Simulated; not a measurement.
# Ni4In2O8, PBE +U: a self-consistent calculation at fixed positions

Program: an electronic-structure code (development build), plane waves with its own PAW datasets. The cell is a known structure type with other elements put in, at an estimated volume. It was generated, and needn't be a real material.

## Input

Lengths are in Å, energies in eV and positions fractional. Keys for the starting density, mixing and convergence are left out.

```yaml
crystal:
  lattice:
    - [0.0, 4.18500398, 4.18500398]
    - [4.18500398, 0.0, 4.18500398]
    - [4.18500398, 4.18500398, 0.0]
  atoms:
    - { symbol: Ni, position: [0.625, 0.625, 0.625] }
    - { symbol: Ni, position: [0.125, 0.625, 0.625] }
    - { symbol: Ni, position: [0.625, 0.625, 0.125] }
    - { symbol: Ni, position: [0.625, 0.125, 0.625] }
    - { symbol: In, position: [0.0, 0.0, 0.0] }
    - { symbol: In, position: [0.25, 0.25, 0.25] }
    - { symbol: O, position: [0.3685, 0.3685, 0.3685] }
    - { symbol: O, position: [0.3555, 0.8815, 0.8815] }
    - { symbol: O, position: [0.3685, 0.3685, 0.8945] }
    - { symbol: O, position: [0.8815, 0.3555, 0.8815] }
    - { symbol: O, position: [0.8945, 0.3685, 0.3685] }
    - { symbol: O, position: [0.8815, 0.8815, 0.8815] }
    - { symbol: O, position: [0.3685, 0.8945, 0.3685] }
    - { symbol: O, position: [0.8815, 0.8815, 0.3555] }
kpoints:
  mp_grid: { grid: [4, 4, 4], shift: [0.0, 0.0, 0.0] }
magnetization:
  spin_polarized: true
scf:
  occupations: { method: fermi_dirac }
hamiltonian:
  pseudopotentials: { kind: paw }
  xc: pbe
  hubbard:
    projectors: all-electron-ortho-atomic
    sites: [{ species: Ni, l: d, u: 2.76, j: 0.92 }]
basis:
  ecutwfc: 420
```

## Result

- Free energy: -39071.1136 eV per cell, -2790.7938 eV per atom (its zero depends on the PAW datasets)
- Energy extrapolated to zero smearing: -39071.0241 eV per cell
- Valence electrons: 146
- k-points at the start of the run: 8
- Spin: collinear
- Total spin moment of the cell: about 6.0 μB

Electrons near each atom are the smooth valence density's integral over a sphere (radii in Å: Ni 1.38, In 1.40, O 0.95). The spheres may overlap, only waves up to 11 Å⁻¹ are summed, and the values aren't ionic charges. The spin moments are the program's own, from other spheres that don't overlap.

| Atom | Electrons | Spin moment, μB |
|---|---|---|
| Ni 1 | 17.35 | 1.49 |
| Ni 2 | 17.35 | 1.49 |
| Ni 3 | 17.35 | 1.49 |
| Ni 4 | 17.35 | 1.49 |
| In 5 | 14.35 | -0.03 |
| In 6 | 14.35 | -0.03 |
| O 7 | 5.82 | 0.00 |
| O 8 | 5.82 | 0.00 |
| O 9 | 5.82 | 0.00 |
| O 10 | 5.82 | 0.00 |
| O 11 | 5.82 | 0.00 |
| O 12 | 5.82 | 0.00 |
| O 13 | 5.82 | 0.00 |
| O 14 | 5.82 | 0.00 |

Long-wave Fourier components of the smooth valence density, as its integral over the cell times exp(-iG·r), in electrons:

| h k l | d, Å | Re | Im |
|---|---|---|---|
| 0 0 1 | 4.832 | -10.4 | 10.4 |
| 0 1 0 | 4.832 | -10.4 | 10.4 |
| 1 0 0 | 4.832 | -10.4 | 10.4 |
| 1 1 1 | 4.832 | -10.4 | -10.4 |
| 0 1 -1 | 2.959 | 15.0 | 0.00 |
| 1 0 -1 | 2.959 | 15.0 | 0.00 |
| 1 1 2 | 2.959 | 15.0 | 0.00 |
| 1 2 1 | 2.959 | 15.0 | 0.00 |
| 1 -1 0 | 2.959 | 15.0 | 0.00 |
| 2 1 1 | 2.959 | 15.0 | 0.00 |
| 0 1 2 | 2.524 | 24.3 | 24.3 |
| 0 2 1 | 2.524 | 24.3 | 24.3 |
| 1 0 2 | 2.524 | 24.3 | 24.3 |
| 1 1 -1 | 2.524 | 24.3 | -24.3 |

This state isn't known to be the ground state.
